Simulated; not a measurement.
# Rb2DyCsF6, PBE: a self-consistent calculation at fixed positions

Program: an electronic-structure code (development build), plane waves with its own PAW datasets. The cell is a crystal's, with a point defect. It was generated, and needn't be a real material.

## Input

Lengths are in Å, energies in eV and positions fractional. Keys for the starting density, mixing and convergence are left out.

```yaml
crystal:
  lattice:
    - [0.012008, 4.811552, 4.82111]
    - [4.808893, 0.024017, 4.809101]
    - [4.825787, 4.816437, 0.007123]
  atoms:
    - { symbol: Rb, position: [0.499183, 0.505693, 0.495742] }
    - { symbol: Dy, position: [0.981399, 0.001153, 0.001761] }
    - { symbol: Rb, position: [0.245574, 0.261294, 0.265455] }
    - { symbol: Cs, position: [0.733536, 0.752029, 0.74509] }
    - { symbol: F, position: [0.771444, 0.229582, 0.223344] }
    - { symbol: F, position: [0.220752, 0.789696, 0.223114] }
    - { symbol: F, position: [0.226422, 0.790113, 0.759714] }
    - { symbol: F, position: [0.794023, 0.235765, 0.7693] }
    - { symbol: F, position: [0.236997, 0.240428, 0.741652] }
    - { symbol: F, position: [0.768112, 0.776994, 0.231728] }
kpoints:
  mp_grid: { grid: [3, 3, 3], shift: [0.0, 0.5, 0.5] }
magnetization:
  spin_polarized: false
scf:
  occupations: { method: fermi_dirac }
  lower_state_search: "off"
hamiltonian:
  pseudopotentials: { kind: paw }
  xc: pbe
basis:
  ecutwfc: 420
```

## Result

- Free energy: -27671.8058 eV per cell, -2767.1806 eV per atom (its zero depends on the PAW datasets)
- Energy extrapolated to zero smearing: -27671.3819 eV per cell
- Valence electrons: 89
- k-points at the start of the run: 14
- Spin: not polarised

Electrons near each atom are the smooth valence density's integral over a sphere (radii in Å: Rb 1.40, Dy 1.40, Cs 1.40, F 0.96). The spheres may overlap, only waves up to 11 Å⁻¹ are summed, and the values aren't ionic charges.

| Atom | Electrons |
|---|---|
| Rb 1 | 7.54 |
| Dy 2 | 18.12 |
| Rb 3 | 7.42 |
| Cs 4 | 6.68 |
| F 5 | 6.70 |
| F 6 | 6.69 |
| F 7 | 6.70 |
| F 8 | 6.74 |
| F 9 | 6.68 |
| F 10 | 6.72 |

Long-wave Fourier components of the smooth valence density, as its integral over the cell times exp(-iG·r), in electrons:

| h k l | d, Å | Re | Im |
|---|---|---|---|
| 1 1 1 | 5.569 | 18.8 | 1.85 |
| 0 0 1 | 5.558 | 12.9 | -0.71 |
| 1 0 0 | 5.550 | 15.5 | 1.09 |
| 0 1 0 | 5.532 | 15.8 | -0.84 |
| 1 1 0 | 4.811 | 23.7 | -0.17 |
| 0 1 1 | 4.811 | 24.2 | 0.36 |
| 1 0 1 | 4.802 | 24.5 | 3.52 |
| 1 1 2 | 3.409 | 16.1 | 2.15 |
| 2 1 1 | 3.406 | 16.6 | 4.89 |
| 1 0 -1 | 3.404 | 15.6 | 3.38 |
| 1 2 1 | 3.400 | 16.2 | -0.53 |
| 0 1 -1 | 3.392 | 16.0 | 1.15 |
| 1 -1 0 | 3.389 | 16.7 | 2.10 |
| 1 2 2 | 2.906 | 6.55 | -0.14 |

This state isn't known to be the ground state.
